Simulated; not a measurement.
# InP, r2SCAN: a self-consistent calculation at fixed positions

Program: an electronic-structure code (development build), plane waves with its own PAW datasets. The cell is disordered. It was generated, and needn't be a real material.

## Input

Lengths are in Å, energies in eV and positions fractional. Keys for the starting density, mixing and convergence are left out.

```yaml
crystal:
  lattice:
    - [4.114811, 0.624, -0.275713]
    - [0.231405, 3.369377, -0.033821]
    - [0.146312, 0.346768, 3.990408]
  atoms:
    - { symbol: In, position: [0.962118, 0.645525, 0.771894] }
    - { symbol: P, position: [0.383781, 0.025159, 0.282975] }
kpoints:
  mp_grid: { grid: [5, 6, 5], shift: [0.5, 0.0, 0.5] }
magnetization:
  spin_polarized: false
scf:
  occupations: { method: fermi_dirac, width: 0.0138 }
  lower_state_search: "off"
hamiltonian:
  pseudopotentials: { kind: paw }
  xc: r2scan
basis:
  ecutwfc: 500
```

## Result

- Free energy: -6369.8365 eV per cell, -3184.9182 eV per atom (its zero depends on the PAW datasets)
- Energy extrapolated to zero smearing: -6369.8361 eV per cell
- Valence electrons: 18
- k-points at the start of the run: 76
- Spin: not polarised

Electrons near each atom are the smooth valence density's integral over a sphere (radii in Å: In 1.40, P 1.39). The spheres may overlap, only waves up to 11 Å⁻¹ are summed, and the values aren't ionic charges.

| Atom | Electrons |
|---|---|
| In 1 | 11.20 |
| P 2 | 4.00 |

Long-wave Fourier components of the smooth valence density, as its integral over the cell times exp(-iG·r), in electrons:

| h k l | d, Å | Re | Im |
|---|---|---|---|
| 1 0 0 | 4.069 | 6.94 | 0.30 |
| 0 0 1 | 3.993 | 0.69 | 6.39 |
| 0 1 0 | 3.285 | -2.84 | 6.09 |
| 1 0 -1 | 2.901 | 3.89 | -7.67 |
| 1 1 0 | 2.884 | -6.99 | 3.68 |
| 1 0 1 | 2.801 | -1.40 | 8.22 |
| 0 1 1 | 2.649 | -6.27 | -4.47 |
| 0 1 -1 | 2.438 | 4.25 | 5.26 |
| 1 1 1 | 2.395 | -4.68 | -3.40 |
| 1 -1 0 | 2.319 | -2.78 | -5.83 |
| 1 1 -1 | 2.285 | 3.35 | 4.45 |
| 1 -1 -1 | 2.079 | -4.56 | 1.24 |
| 2 0 0 | 2.034 | 4.36 | 2.45 |
| 0 0 2 | 1.997 | -4.78 | 1.38 |

This state isn't known to be the ground state.
